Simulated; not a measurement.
# Au2Cl4, a composed functional: a self-consistent calculation at fixed positions

Program: an electronic-structure code (development build), plane waves with its own PAW datasets. The cell is a known structure type with other elements put in, at an estimated volume, with no exact symmetry. It was generated, and needn't be a real material.

## Input

Lengths are in Å, energies in eV and positions fractional. Keys for the starting density, mixing and convergence are left out.

```yaml
crystal:
  lattice:
    - [3.83922139, -0.00475084, 0.01386599]
    - [-0.00416408, 3.3545116, -0.00640053]
    - [0.04003294, -0.02107841, 11.14713682]
  atoms:
    - { symbol: Au, position: [0.069636, 0.555594, 0.010915] }
    - { symbol: Au, position: [0.519751, 0.043372, 0.493532] }
    - { symbol: Cl, position: [0.222686, 0.894584, 0.159525] }
    - { symbol: Cl, position: [0.299043, 0.568488, 0.616041] }
    - { symbol: Cl, position: [0.672181, 0.509933, 0.360586] }
    - { symbol: Cl, position: [0.700483, 0.050161, 0.848646] }
kpoints:
  mp_grid: { grid: [5, 5, 2], shift: [0.5, 0.5, 0.5] }
magnetization:
  spin_polarized: false
scf:
  occupations: { method: fermi_dirac }
  lower_state_search: "off"
hamiltonian:
  pseudopotentials: { kind: paw }
  xc: { exchange: rpw86, correlation: pbe }
basis:
  ecutwfc: 420
```

## Result

- Free energy: -30837.3534 eV per cell, -5139.5589 eV per atom (its zero depends on the PAW datasets)
- Energy extrapolated to zero smearing: -30837.2618 eV per cell
- Valence electrons: 66
- k-points at the start of the run: 25
- Spin: not polarised

Electrons near each atom are the smooth valence density's integral over a sphere (radii in Å: Au 1.40, Cl 1.28). The spheres may overlap, only waves up to 11 Å⁻¹ are summed, and the values aren't ionic charges.

| Atom | Electrons |
|---|---|
| Au 1 | 17.78 |
| Au 2 | 18.05 |
| Cl 3 | 6.41 |
| Cl 4 | 6.31 |
| Cl 5 | 6.33 |
| Cl 6 | 6.06 |

Long-wave Fourier components of the smooth valence density, as its integral over the cell times exp(-iG·r), in electrons:

| h k l | d, Å | Re | Im |
|---|---|---|---|
| 0 0 1 | 11.147 | -1.70 | -2.82 |
| 0 0 2 | 5.573 | 27.5 | -0.71 |
| 1 0 0 | 3.839 | -5.29 | -4.56 |
| 0 0 3 | 3.716 | -2.56 | -2.42 |
| 1 0 1 | 3.638 | 25.5 | -7.91 |
| 1 0 -1 | 3.622 | 28.8 | -5.20 |
| 0 1 0 | 3.354 | -0.38 | 4.11 |
| 0 1 -1 | 3.216 | -16.8 | 5.40 |
| 0 1 1 | 3.209 | -12.4 | 8.15 |
| 1 0 2 | 3.172 | -15.0 | -9.03 |
| 1 0 -2 | 3.151 | 13.2 | 0.53 |
| 0 1 -2 | 2.879 | -6.21 | -2.27 |
| 0 1 2 | 2.869 | 3.19 | 3.10 |
| 0 0 4 | 2.787 | 10.9 | -2.55 |

This state isn't known to be the ground state.
